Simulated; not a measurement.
# O4S2Sc4, r2SCAN: a self-consistent calculation at fixed positions

Program: an electronic-structure code (development build), plane waves with its own PAW datasets. The cell is a slab in vacuum. It was generated, and needn't be a real material.

## Input

Lengths are in Å, energies in eV and positions fractional. Keys for the starting density, mixing and convergence are left out.

```yaml
crystal:
  lattice:
    - [12.755958, 0.0, 0.0]
    - [0.475661, 3.436601, 0.0]
    - [0.0, 0.0, 19.33167166]
  atoms:
    - { symbol: O, position: [0.967299, 0.487226, 0.4829754] }
    - { symbol: O, position: [0.435409, 0.716079, 0.46247417] }
    - { symbol: O, position: [0.601762, 0.671792, 0.54297248] }
    - { symbol: O, position: [0.0946, 0.966192, 0.51862652] }
    - { symbol: S, position: [0.775282, 0.115901, 0.46880991] }
    - { symbol: S, position: [0.291753, 0.2693, 0.54847968] }
    - { symbol: Sc, position: [0.133929, 0.42542, 0.4575539] }
    - { symbol: Sc, position: [0.604879, 0.673932, 0.43969296] }
    - { symbol: Sc, position: [0.437568, 0.789211, 0.56030704] }
    - { symbol: Sc, position: [0.930642, 0.000566, 0.54177943] }
kpoints:
  mp_grid: { grid: [2, 5, 1], shift: [0.0, 0.5, 0.0] }
magnetization:
  spin_polarized: false
scf:
  occupations: { method: fermi_dirac, width: 0.0983 }
  lower_state_search: "off"
hamiltonian:
  pseudopotentials: { kind: paw }
  xc: r2scan
efield:
  axis: 3
  dipole_correction: true
  amplitude: -0.095
basis:
  ecutwfc: 500
```

## Result

- Free energy: -12654.8630 eV per cell, -1265.4863 eV per atom (its zero depends on the PAW datasets)
- Energy extrapolated to zero smearing: -12654.7983 eV per cell
- Valence electrons: 80
- k-points at the start of the run: 6
- Spin: not polarised

Electrons near each atom are the smooth valence density's integral over a sphere (radii in Å: O 0.95, S 1.32, Sc 1.40). The spheres may overlap, only waves up to 11 Å⁻¹ are summed, and the values aren't ionic charges.

| Atom | Electrons |
|---|---|
| O 1 | 5.64 |
| O 2 | 5.61 |
| O 3 | 5.59 |
| O 4 | 5.64 |
| S 5 | 5.24 |
| S 6 | 5.35 |
| Sc 7 | 9.50 |
| Sc 8 | 9.57 |
| Sc 9 | 9.96 |
| Sc 10 | 9.69 |

Long-wave Fourier components of the smooth valence density, as its integral over the cell times exp(-iG·r), in electrons:

| h k l | d, Å | Re | Im |
|---|---|---|---|
| 0 0 1 | 19.332 | -75.9 | 0.88 |
| 1 0 0 | 12.636 | -1.68 | -1.81 |
| 1 0 1 | 10.577 | 3.22 | 1.02 |
| 1 0 -1 | 10.577 | -1.87 | 2.37 |
| 0 0 2 | 9.666 | 64.5 | -1.56 |
| 1 0 2 | 7.677 | -2.28 | -0.29 |
| 1 0 -2 | 7.677 | 6.38 | -2.54 |
| 0 0 3 | 6.444 | -48.3 | 1.86 |
| 2 0 0 | 6.318 | 17.2 | -4.55 |
| 2 0 1 | 6.005 | -22.8 | 6.24 |
| 2 0 -1 | 6.005 | -10.2 | 2.47 |
| 1 0 3 | 5.740 | -0.93 | -0.10 |
| 1 0 -3 | 5.740 | -10.6 | 2.34 |
| 2 0 2 | 5.288 | 25.8 | -7.30 |

This state isn't known to be the ground state.
